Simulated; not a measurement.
# Ti2Tm2Si2, HSE06: a self-consistent calculation at fixed positions

Program: an electronic-structure code (development build), plane waves with its own PAW datasets. The cell is a known structure type with other elements put in, at an estimated volume. It was generated, and needn't be a real material.

## Input

Lengths are in Å, energies in eV and positions fractional. Keys for the starting density, mixing and convergence are left out.

```yaml
crystal:
  lattice:
    - [3.95597015, 0.0, 0.0]
    - [0.0, 3.95597015, 0.0]
    - [0.0, 0.0, 7.4699984]
  atoms:
    - { symbol: Ti, position: [0.75, 0.25, 0.0], spin: 1.0 }
    - { symbol: Ti, position: [0.25, 0.75, 0.0], spin: 1.0 }
    - { symbol: Tm, position: [0.25, 0.25, 0.651], spin: 2.0 }
    - { symbol: Tm, position: [0.75, 0.75, 0.349], spin: 2.0 }
    - { symbol: Si, position: [0.25, 0.25, 0.244] }
    - { symbol: Si, position: [0.75, 0.75, 0.756] }
kpoints:
  mp_grid: { grid: [5, 5, 3], shift: [0, 0, 0] }
magnetization:
  spin_polarized: true
scf:
  occupations: { method: fermi_dirac, width: 0.0109 }
hamiltonian:
  pseudopotentials: { kind: paw }
  xc: hse06
basis:
  ecutwfc: 420
```

## Result

- Free energy: -32096.1732 eV per cell, -5349.3622 eV per atom (its zero depends on the PAW datasets)
- Energy extrapolated to zero smearing: -32096.1730 eV per cell
- Valence electrons: 78
- k-points at the start of the run: 12
- Spin: collinear
- Total spin moment of the cell: about 6.2 μB

Electrons near each atom are the smooth valence density's integral over a sphere (radii in Å: Ti 1.40, Tm 1.40, Si 1.40). The spheres may overlap, only waves up to 11 Å⁻¹ are summed, and the values aren't ionic charges. The spin moments are the program's own, from other spheres that don't overlap.

| Atom | Electrons | Spin moment, μB |
|---|---|---|
| Ti 1 | 10.95 | 0.66 |
| Ti 2 | 10.95 | 0.66 |
| Tm 3 | 20.71 | 2.09 |
| Tm 4 | 20.71 | 2.09 |
| Si 5 | 3.51 | -0.04 |
| Si 6 | 3.51 | -0.04 |

Long-wave Fourier components of the smooth valence density, as its integral over the cell times exp(-iG·r), in electrons:

| h k l | d, Å | Re | Im |
|---|---|---|---|
| 0 0 1 | 7.470 | -2.62 | 0.00 |
| 0 0 2 | 3.735 | 1.95 | 0.00 |
| 0 1 1 | 3.496 | 24.2 | 0.00 |
| 0 1 -1 | 3.496 | -24.2 | 0.00 |
| 1 0 1 | 3.496 | 24.2 | 0.00 |
| 1 0 -1 | 3.496 | -24.2 | 0.00 |
| 1 1 0 | 2.797 | -18.0 | 0.00 |
| 1 -1 0 | 2.797 | 18.0 | 0.00 |
| 0 1 2 | 2.716 | -27.7 | 0.00 |
| 0 1 -2 | 2.716 | 27.7 | 0.00 |
| 1 0 2 | 2.716 | -27.7 | 0.00 |
| 1 0 -2 | 2.716 | 27.7 | 0.00 |
| 1 1 1 | 2.620 | 29.4 | 0.00 |
| 1 1 -1 | 2.620 | 29.4 | 0.00 |

This state isn't known to be the ground state. A hybrid can settle in a wrong state on a partly filled d or f shell, so these values are doubtful.
